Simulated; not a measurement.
# Si4Ir4, r2SCAN with spin-orbit coupling: a self-consistent calculation at fixed positions

Program: an electronic-structure code (development build), plane waves with its own PAW datasets. The cell is a known structure type with other elements put in, at an estimated volume. It was generated, and needn't be a real material.

## Input

Lengths are in Å, energies in eV and positions fractional. Keys for the starting density, mixing and convergence are left out.

```yaml
crystal:
  lattice:
    - [4.703735, 0.0, 0.0]
    - [0.0, 4.703735, 0.0]
    - [0.0, 0.0, 4.703735]
  atoms:
    - { symbol: Si, position: [0.84, 0.84, 0.84] }
    - { symbol: Si, position: [0.66, 0.16, 0.34] }
    - { symbol: Si, position: [0.34, 0.66, 0.16] }
    - { symbol: Si, position: [0.16, 0.34, 0.66] }
    - { symbol: Ir, position: [0.14, 0.14, 0.14] }
    - { symbol: Ir, position: [0.36, 0.86, 0.64] }
    - { symbol: Ir, position: [0.64, 0.36, 0.86] }
    - { symbol: Ir, position: [0.86, 0.64, 0.36] }
kpoints:
  mp_grid: { grid: [4, 4, 4], shift: [0.5, 0.5, 0.5] }
magnetization:
  noncollinear: true
  spin_orbit: true
scf:
  occupations: { method: fermi_dirac, width: 0.0879 }
hamiltonian:
  pseudopotentials: { kind: paw_fr }
  xc: r2scan
basis:
  ecutwfc: 500
```

## Result

- Free energy: -50254.9382 eV per cell, -6281.8673 eV per atom (its zero depends on the PAW datasets)
- Energy extrapolated to zero smearing: -50254.9264 eV per cell
- Valence electrons: 84
- k-points at the start of the run: 4
- Spin: spinor wavefunctions, with every site's spin moment under 0.01 μB

Electrons near each atom are the smooth valence density's integral over a sphere (radii in Å: Si 1.40, Ir 1.40). The spheres may overlap, only waves up to 11 Å⁻¹ are summed, and the values aren't ionic charges.

| Atom | Electrons |
|---|---|
| Si 1 | 3.99 |
| Si 2 | 3.99 |
| Si 3 | 3.99 |
| Si 4 | 3.99 |
| Ir 5 | 16.45 |
| Ir 6 | 16.45 |
| Ir 7 | 16.45 |
| Ir 8 | 16.45 |

Long-wave Fourier components of the smooth valence density, as the integral over the cell of the density times exp(-iG·r), in electrons:

| h k l | d, Å | Re | Im |
|---|---|---|---|
| 0 1 1 | 3.326 | 0.00 | -19.1 |
| 0 1 -1 | 3.326 | 0.00 | -19.1 |
| 1 0 1 | 3.326 | 0.00 | -19.1 |
| 1 0 -1 | 3.326 | 0.00 | 19.1 |
| 1 1 0 | 3.326 | 0.00 | -19.1 |
| 1 -1 0 | 3.326 | 0.00 | -19.1 |
| 1 1 1 | 2.716 | 9.80 | 14.6 |
| 1 1 -1 | 2.716 | 9.80 | -14.6 |
| 1 -1 1 | 2.716 | 9.80 | -14.6 |
| 1 -1 -1 | 2.716 | 9.80 | 14.6 |
| 0 0 2 | 2.352 | -6.22 | 0.00 |
| 0 2 0 | 2.352 | -6.22 | 0.00 |
| 2 0 0 | 2.352 | -6.22 | 0.00 |
| 0 1 2 | 2.104 | 0.00 | -15.4 |

This state isn't known to be the ground state.
